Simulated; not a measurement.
# Pd2Br6Rb2, a composed functional: a self-consistent calculation at fixed positions

Program: an electronic-structure code (development build), plane waves with its own PAW datasets. The cell is a known structure type with other elements put in, at an estimated volume. It was generated, and needn't be a real material.

## Input

Lengths are in Å, energies in eV and positions fractional. Keys for the starting density, mixing and convergence are left out.

```yaml
crystal:
  lattice:
    - [0.0, 7.57984987, 0.0]
    - [7.57984987, 0.0, 0.0]
    - [3.78992543, 3.78992543, -5.5232621]
  atoms:
    - { symbol: Pd, position: [0.0, 0.0, 0.0] }
    - { symbol: Pd, position: [0.5, 0.5, 0.0] }
    - { symbol: Br, position: [0.222, 0.222, 0.0] }
    - { symbol: Br, position: [0.222, 0.778, 0.0] }
    - { symbol: Br, position: [0.778, 0.778, 0.0] }
    - { symbol: Br, position: [0.778, 0.222, 0.0] }
    - { symbol: Br, position: [0.7122, 0.7122, 0.5756] }
    - { symbol: Br, position: [0.2878, 0.2878, 0.4244] }
    - { symbol: Rb, position: [0.75, 0.25, 0.5] }
    - { symbol: Rb, position: [0.25, 0.75, 0.5] }
kpoints:
  mp_grid: { grid: [3, 3, 3], shift: [0.0, 0.0, 0.5] }
magnetization:
  spin_polarized: false
scf:
  occupations: { method: gaussian, width: 0.1922 }
  lower_state_search: "off"
hamiltonian:
  pseudopotentials: { kind: paw }
  xc:
    exchange: { pbe: { weight: 1.0, kappa: 0.644, mu: 0.2621 } }
    correlation: lyp
basis:
  ecutwfc: 420
```

## Result

- Free energy: -37383.0939 eV per cell, -3738.3094 eV per atom (its zero depends on the PAW datasets)
- Energy extrapolated to zero smearing: -37383.0470 eV per cell
- Valence electrons: 96
- k-points at the start of the run: 6
- Spin: not polarised

Electrons near each atom are the smooth valence density's integral over a sphere (radii in Å: Pd 1.40, Br 1.40, Rb 1.40). The spheres may overlap, only waves up to 11 Å⁻¹ are summed, and the values aren't ionic charges.

| Atom | Electrons |
|---|---|
| Pd 1 | 17.46 |
| Pd 2 | 17.19 |
| Br 3 | 6.13 |
| Br 4 | 6.13 |
| Br 5 | 6.13 |
| Br 6 | 6.13 |
| Br 7 | 6.14 |
| Br 8 | 6.14 |
| Rb 9 | 7.41 |
| Rb 10 | 7.41 |

Long-wave Fourier components of the smooth valence density, as its integral over the cell times exp(-iG·r), in electrons:

| h k l | d, Å | Re | Im |
|---|---|---|---|
| 0 1 1 | 6.250 | 1.31 | 0.00 |
| 1 0 0 | 6.250 | 1.31 | 0.00 |
| 0 1 0 | 6.250 | 1.31 | 0.00 |
| 1 0 1 | 6.250 | 1.31 | 0.00 |
| 0 0 1 | 5.523 | 29.5 | 0.00 |
| 1 1 1 | 5.360 | 28.8 | 0.00 |
| 1 -1 0 | 5.360 | 28.8 | 0.00 |
| 1 -1 -1 | 3.846 | 30.9 | 0.00 |
| 1 1 0 | 3.846 | 30.9 | 0.00 |
| 1 1 2 | 3.846 | 30.9 | 0.00 |
| 1 -1 1 | 3.846 | 30.9 | 0.00 |
| 0 2 1 | 3.790 | 30.3 | 0.00 |
| 2 0 1 | 3.790 | 30.3 | 0.00 |
| 0 1 2 | 3.312 | 6.80 | 0.00 |

This state isn't known to be the ground state.
